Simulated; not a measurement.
# Bi4S4Br4, PBE: a self-consistent calculation at fixed positions

Program: an electronic-structure code (development build), plane waves with its own PAW datasets. The cell is a slab in vacuum. It was generated, and needn't be a real material.

## Input

Lengths are in Å, energies in eV and positions fractional. Keys for the starting density, mixing and convergence are left out.

```yaml
crystal:
  lattice:
    - [8.025897, 0.0, 0.0]
    - [0.148721, -4.1936, 0.0]
    - [0.0, 0.0, 23.15865109]
  atoms:
    - { symbol: Bi, position: [0.149397, 0.218445, 0.68029292] }
    - { symbol: Bi, position: [0.921227, 0.714133, 0.5547891] }
    - { symbol: Bi, position: [0.632822, 0.22939, 0.3202127] }
    - { symbol: Bi, position: [0.367674, 0.704227, 0.45616208] }
    - { symbol: S, position: [0.84213, 0.204684, 0.62760803] }
    - { symbol: S, position: [0.225185, 0.751376, 0.59319993] }
    - { symbol: S, position: [0.29914, 0.256506, 0.37624922] }
    - { symbol: S, position: [0.72263, 0.729734, 0.41113959] }
    - { symbol: Br, position: [0.491149, 0.2053, 0.53500352] }
    - { symbol: Br, position: [0.53735, 0.71243, 0.68542006] }
    - { symbol: Br, position: [0.003546, 0.220505, 0.47493642] }
    - { symbol: Br, position: [0.993174, 0.703723, 0.31457994] }
kpoints:
  mp_grid: { grid: [3, 4, 1], shift: [0.5, 0.0, 0.0] }
magnetization:
  spin_polarized: false
scf:
  occupations: { method: fermi_dirac }
hamiltonian:
  pseudopotentials: { kind: paw }
  xc: pbe
basis:
  ecutwfc: 420
```

## Result

- Free energy: -64328.3009 eV per cell, -5360.6917 eV per atom (its zero depends on the PAW datasets)
- Energy extrapolated to zero smearing: -64328.2529 eV per cell
- Valence electrons: 112
- k-points at the start of the run: 7
- Spin: not polarised

Electrons near each atom are the smooth valence density's integral over a sphere (radii in Å: Bi 1.40, S 1.32, Br 1.40). The spheres may overlap, only waves up to 11 Å⁻¹ are summed, and the values aren't ionic charges.

| Atom | Electrons |
|---|---|
| Bi 1 | 12.52 |
| Bi 2 | 12.68 |
| Bi 3 | 12.47 |
| Bi 4 | 12.56 |
| S 5 | 5.16 |
| S 6 | 5.10 |
| S 7 | 5.09 |
| S 8 | 4.95 |
| Br 9 | 6.02 |
| Br 10 | 5.92 |
| Br 11 | 6.05 |
| Br 12 | 5.92 |

Long-wave Fourier components of the smooth valence density, as its integral over the cell times exp(-iG·r), in electrons:

| h k l | d, Å | Re | Im |
|---|---|---|---|
| 0 0 1 | 23.159 | -78.0 | 1.65 |
| 0 0 2 | 11.579 | 12.7 | -2.41 |
| 1 0 0 | 8.021 | 3.00 | -3.73 |
| 0 0 3 | 7.720 | 20.4 | 2.10 |
| 1 0 1 | 7.579 | 8.56 | 15.6 |
| 1 0 -1 | 7.579 | -14.1 | -7.53 |
| 1 0 2 | 6.593 | -3.73 | -21.2 |
| 1 0 -2 | 6.593 | 7.50 | 12.6 |
| 0 0 4 | 5.790 | -5.45 | -1.23 |
| 1 0 3 | 5.562 | -12.3 | 17.4 |
| 1 0 -3 | 5.562 | 11.7 | -10.4 |
| 1 0 4 | 4.694 | 20.1 | -8.77 |
| 1 0 -4 | 4.694 | -23.0 | 4.64 |
| 0 0 5 | 4.632 | -18.5 | 0.22 |

This state isn't known to be the ground state.
